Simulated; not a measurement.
# Sm3Cl3Mg3, PBE: a self-consistent calculation at fixed positions

Program: an electronic-structure code (development build), plane waves with its own PAW datasets. The cell is a known structure type with other elements put in, then strained and with its atoms displaced. It was generated, and needn't be a real material.

## Input

Lengths are in Å, energies in eV and positions fractional. Keys for the starting density, mixing and convergence are left out.

```yaml
crystal:
  lattice:
    - [3.890118, 6.717117, 0.002845]
    - [-3.879976, 6.711261, 0.001037]
    - [0.001117, 0.001384, 4.795715]
  atoms:
    - { symbol: Sm, position: [0.609677, 0.480421, 0.102711] }
    - { symbol: Sm, position: [0.439765, 0.031009, 0.873434] }
    - { symbol: Sm, position: [0.977852, 0.564618, 0.932455] }
    - { symbol: Cl, position: [0.040818, 0.921477, 0.958986] }
    - { symbol: Mg, position: [0.218909, 0.729952, 0.507068] }
    - { symbol: Mg, position: [0.760053, 0.021267, 0.462065] }
    - { symbol: Mg, position: [0.971073, 0.277193, 0.499268] }
    - { symbol: Cl, position: [0.305688, 0.361816, 0.453066] }
    - { symbol: Cl, position: [0.661184, 0.644903, 0.534616] }
kpoints:
  mp_grid: { grid: [3, 3, 4], shift: [0.0, 0.5, 0.0] }
magnetization:
  spin_polarized: false
scf:
  occupations: { method: fermi_dirac }
  lower_state_search: "off"
hamiltonian:
  pseudopotentials: { kind: paw }
  xc: pbe
basis:
  ecutwfc: 420
```

## Result

- Free energy: -33733.2695 eV per cell, -3748.1411 eV per atom (its zero depends on the PAW datasets)
- Energy extrapolated to zero smearing: -33731.9675 eV per cell
- Valence electrons: 99
- k-points at the start of the run: 19
- Spin: not polarised

Electrons near each atom are the smooth valence density's integral over a sphere (radii in Å: Sm 1.40, Cl 1.28, Mg 1.40). The spheres may overlap, only waves up to 11 Å⁻¹ are summed, and the values aren't ionic charges.

| Atom | Electrons |
|---|---|
| Sm 1 | 13.78 |
| Sm 2 | 13.66 |
| Sm 3 | 13.73 |
| Cl 4 | 6.18 |
| Mg 5 | 8.87 |
| Mg 6 | 8.84 |
| Mg 7 | 8.92 |
| Cl 8 | 6.20 |
| Cl 9 | 6.29 |

Long-wave Fourier components of the smooth valence density, as its integral over the cell times exp(-iG·r), in electrons:

| h k l | d, Å | Re | Im |
|---|---|---|---|
| 1 0 0 | 6.730 | 2.23 | 5.41 |
| 0 1 0 | 6.721 | -8.71 | 2.91 |
| 1 1 0 | 6.714 | -3.83 | -2.63 |
| 0 0 1 | 4.796 | -0.97 | 5.61 |
| 1 0 1 | 3.907 | 1.50 | 5.26 |
| 1 0 -1 | 3.904 | -12.0 | -1.39 |
| 0 1 -1 | 3.904 | -1.80 | -5.01 |
| 0 1 1 | 3.904 | -9.80 | 13.6 |
| 1 1 1 | 3.904 | -10.4 | -20.1 |
| 1 1 -1 | 3.901 | -10.7 | 11.7 |
| 1 -1 0 | 3.885 | -9.57 | -6.36 |
| 2 1 0 | 3.881 | 6.58 | 6.16 |
| 1 2 0 | 3.876 | -8.32 | 17.5 |
| 2 0 0 | 3.365 | 9.39 | -2.51 |

This state isn't known to be the ground state.
